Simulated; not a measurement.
# N4W4, a composed functional: a self-consistent calculation at fixed positions

Program: an electronic-structure code (development build), plane waves with its own PAW datasets. The cell matches entry 1541850 of the Crystallography Open Database, at 0.975 times its volume per atom.

## Input

Lengths are in Å, energies in eV and positions fractional. Keys for the starting density, mixing and convergence are left out.

```yaml
crystal:
  lattice:
    - [4.0947127, 0.0, 0.0]
    - [0.0, 4.0947127, 0.0]
    - [0.0, 0.0, 4.0947127]
  atoms:
    - { symbol: "N", position: [0.5, 0.0, 0.0] }
    - { symbol: "N", position: [0.0, 0.0, 0.5] }
    - { symbol: "N", position: [0.0, 0.5, 0.0] }
    - { symbol: "N", position: [0.5, 0.5, 0.5] }
    - { symbol: W, position: [0.0, 0.0, 0.0] }
    - { symbol: W, position: [0.0, 0.5, 0.5] }
    - { symbol: W, position: [0.5, 0.5, 0.0] }
    - { symbol: W, position: [0.5, 0.0, 0.5] }
kpoints:
  mp_grid: { grid: [3, 3, 3], shift: [0, 0, 0] }
magnetization:
  spin_polarized: false
scf:
  occupations: { method: fermi_dirac }
hamiltonian:
  pseudopotentials: { kind: paw }
  xc: { preset: r2scan0, exx: 0.366 }
basis:
  ecutwfc: 500
```

## Result

The hybrid ran on the mesh above. Its free energy and density were then corrected to a 5×5×5 mesh, by adding the change that an r2SCAN run showed between the two meshes.

- Free energy: -43096.2776 eV per cell, -5387.0347 eV per atom (its zero depends on the PAW datasets)
- Valence electrons: 76
- k-points at the start of the run: 4
- Spin: not polarised

Electrons near each atom are the smooth valence density's integral over a sphere (radii in Å: N 1.02, W 1.40). The spheres may overlap, only waves up to 11 Å⁻¹ are summed, and the values aren't ionic charges.

| Atom | Electrons |
|---|---|
| N 1 | 5.56 |
| N 2 | 5.56 |
| N 3 | 5.56 |
| N 4 | 5.56 |
| W 5 | 13.66 |
| W 6 | 13.66 |
| W 7 | 13.66 |
| W 8 | 13.66 |

Long-wave Fourier components of the smooth valence density, as its integral over the cell times exp(-iG·r), in electrons:

| h k l | d, Å | Re | Im |
|---|---|---|---|
| 1 1 1 | 2.364 | 10.4 | 0.00 |
| 1 1 -1 | 2.364 | 10.4 | 0.00 |
| 1 -1 1 | 2.364 | 10.4 | 0.00 |
| 1 -1 -1 | 2.364 | 10.4 | 0.00 |
| 0 0 2 | 2.047 | 25.1 | 0.00 |
| 0 2 0 | 2.047 | 25.1 | 0.00 |
| 2 0 0 | 2.047 | 25.1 | 0.00 |
| 0 2 2 | 1.448 | 10.2 | 0.00 |
| 0 2 -2 | 1.448 | 10.2 | 0.00 |
| 2 0 2 | 1.448 | 10.2 | 0.00 |
| 2 0 -2 | 1.448 | 10.2 | 0.00 |
| 2 2 0 | 1.448 | 10.2 | 0.00 |
| 2 -2 0 | 1.448 | 10.2 | 0.00 |

This state isn't known to be the ground state.
